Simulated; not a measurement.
# Bi4Ni6S4, r2SCAN: a self-consistent calculation at fixed positions

Program: an electronic-structure code (development build), plane waves with its own PAW datasets. The cell is a known structure type with other elements put in, then strained and with its atoms displaced. It was generated, and needn't be a real material.

## Input

Lengths are in Å, energies in eV and positions fractional. Keys for the starting density, mixing and convergence are left out.

```yaml
crystal:
  lattice:
    - [-3.94662, 4.021154, 4.096802]
    - [3.957485, -3.939583, 4.026096]
    - [3.987384, 3.980347, -4.015231]
  atoms:
    - { symbol: Bi, position: [0.501317, 0.020639, 0.508814] }
    - { symbol: Bi, position: [0.973922, 0.998474, 0.009736] }
    - { symbol: Bi, position: [0.988893, 0.494461, 0.498582] }
    - { symbol: Bi, position: [0.476836, 0.499425, 0.95459] }
    - { symbol: Ni, position: [0.243138, 0.477955, 0.247204] }
    - { symbol: Ni, position: [0.738816, 0.949114, 0.256103] }
    - { symbol: Ni, position: [0.24842, 0.226045, 0.518989] }
    - { symbol: Ni, position: [0.218295, 0.753972, 0.917959] }
    - { symbol: Ni, position: [0.511616, 0.230929, 0.208513] }
    - { symbol: Ni, position: [0.994063, 0.219031, 0.751112] }
    - { symbol: S, position: [0.912587, 0.452698, 0.9932] }
    - { symbol: S, position: [0.952826, 0.942174, 0.496535] }
    - { symbol: S, position: [0.540199, 0.547638, 0.552826] }
    - { symbol: S, position: [0.496984, 0.017234, 0.950358] }
kpoints:
  mp_grid: { grid: [3, 3, 3], shift: [0.5, 0.5, 0.5] }
magnetization:
  spin_polarized: false
scf:
  occupations: { method: fermi_dirac }
  lower_state_search: "off"
hamiltonian:
  pseudopotentials: { kind: paw }
  xc: r2scan
basis:
  ecutwfc: 500
```

## Result

- Free energy: -88339.8381 eV per cell, -6309.9884 eV per atom (its zero depends on the PAW datasets)
- Energy extrapolated to zero smearing: -88339.7575 eV per cell
- Valence electrons: 192
- k-points at the start of the run: 14
- Spin: not polarised

Electrons near each atom are the smooth valence density's integral over a sphere (radii in Å: Bi 1.40, Ni 1.38, S 1.32). The spheres may overlap, only waves up to 11 Å⁻¹ are summed, and the values aren't ionic charges.

| Atom | Electrons |
|---|---|
| Bi 1 | 12.75 |
| Bi 2 | 12.78 |
| Bi 3 | 12.82 |
| Bi 4 | 12.86 |
| Ni 5 | 17.72 |
| Ni 6 | 18.24 |
| Ni 7 | 17.85 |
| Ni 8 | 17.86 |
| Ni 9 | 18.15 |
| Ni 10 | 18.14 |
| S 11 | 5.31 |
| S 12 | 6.17 |
| S 13 | 5.36 |
| S 14 | 6.01 |

Long-wave Fourier components of the smooth valence density, as the integral over the cell of the density times exp(-iG·r), in electrons:

| h k l | d, Å | Re | Im |
|---|---|---|---|
| 1 0 0 | 5.758 | 2.22 | -24.8 |
| 0 1 0 | 5.686 | 7.34 | -30.2 |
| 1 0 -1 | 5.672 | -12.3 | -25.7 |
| 0 0 1 | 5.666 | 1.54 | -16.0 |
| 0 1 -1 | 5.643 | 0.95 | 24.3 |
| 1 -1 0 | 5.609 | 5.35 | 26.2 |
| 1 1 -1 | 4.061 | -2.27 | -11.7 |
| 1 -1 1 | 4.000 | -1.31 | -5.68 |
| 1 -1 -1 | 3.972 | -5.84 | 2.20 |
| 1 1 0 | 3.326 | -5.60 | 29.1 |
| 2 0 -1 | 3.309 | 8.65 | -23.1 |
| 1 0 1 | 3.305 | 8.01 | 25.3 |
| 0 1 1 | 3.284 | -4.40 | 20.2 |
| 2 -1 0 | 3.280 | -1.29 | 28.3 |

This state isn't known to be the ground state. Spin polarisation was switched off, and a magnetic state may lie much lower.
